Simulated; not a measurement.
# SeRb2Cl6, a composed functional: a self-consistent calculation at fixed positions

Program: an electronic-structure code (development build), plane waves with its own PAW datasets. The cell is a known structure type with other elements put in, at an estimated volume. It was generated, and needn't be a real material.

## Input

Lengths are in Å, energies in eV and positions fractional. Keys for the starting density, mixing and convergence are left out.

```yaml
crystal:
  lattice:
    - [0.0, 5.040892, 5.040892]
    - [5.040892, 0.0, 5.040892]
    - [5.040892, 5.040892, 0.0]
  atoms:
    - { symbol: Se, position: [0.0, 0.0, 0.0] }
    - { symbol: Rb, position: [0.25, 0.25, 0.25] }
    - { symbol: Rb, position: [0.75, 0.75, 0.75] }
    - { symbol: Cl, position: [0.755, 0.245, 0.245] }
    - { symbol: Cl, position: [0.245, 0.755, 0.245] }
    - { symbol: Cl, position: [0.245, 0.755, 0.755] }
    - { symbol: Cl, position: [0.755, 0.245, 0.755] }
    - { symbol: Cl, position: [0.245, 0.245, 0.755] }
    - { symbol: Cl, position: [0.755, 0.755, 0.245] }
kpoints:
  mp_grid: { grid: [3, 3, 3], shift: [0.0, 0.0, 0.0] }
magnetization:
  spin_polarized: false
scf:
  occupations: { method: fermi_dirac }
  lower_state_search: "off"
hamiltonian:
  pseudopotentials: { kind: paw }
  xc: { exchange: r2scan, correlation: pbe }
basis:
  ecutwfc: 500
```

## Result

- Free energy: -18546.2183 eV per cell, -2060.6909 eV per atom (its zero depends on the PAW datasets)
- Energy extrapolated to zero smearing: -18546.2183 eV per cell
- Valence electrons: 76
- k-points at the start of the run: 4
- Spin: not polarised

Electrons near each atom are the smooth valence density's integral over a sphere (radii in Å: Se 1.40, Rb 1.40, Cl 1.28). The spheres may overlap, only waves up to 11 Å⁻¹ are summed, and the values aren't ionic charges.

| Atom | Electrons |
|---|---|
| Se 1 | 14.64 |
| Rb 2 | 7.45 |
| Rb 3 | 7.45 |
| Cl 4 | 6.19 |
| Cl 5 | 6.19 |
| Cl 6 | 6.19 |
| Cl 7 | 6.19 |
| Cl 8 | 6.19 |
| Cl 9 | 6.19 |

Long-wave Fourier components of the smooth valence density, as its integral over the cell times exp(-iG·r), in electrons:

| h k l | d, Å | Re | Im |
|---|---|---|---|
| 0 0 1 | 5.821 | 15.0 | 0.00 |
| 0 1 0 | 5.821 | 15.0 | 0.00 |
| 1 0 0 | 5.821 | 15.0 | 0.00 |
| 1 1 1 | 5.821 | 15.0 | 0.00 |
| 0 1 1 | 5.041 | 11.4 | 0.00 |
| 1 0 1 | 5.041 | 11.4 | 0.00 |
| 1 1 0 | 5.041 | 11.4 | 0.00 |
| 0 1 -1 | 3.564 | 13.0 | 0.00 |
| 1 0 -1 | 3.564 | 13.0 | 0.00 |
| 1 1 2 | 3.564 | 13.0 | 0.00 |
| 1 -1 0 | 3.564 | 13.0 | 0.00 |
| 1 2 1 | 3.564 | 13.0 | 0.00 |
| 2 1 1 | 3.564 | 13.0 | 0.00 |
| 0 1 2 | 3.040 | 10.5 | 0.00 |

This state isn't known to be the ground state.
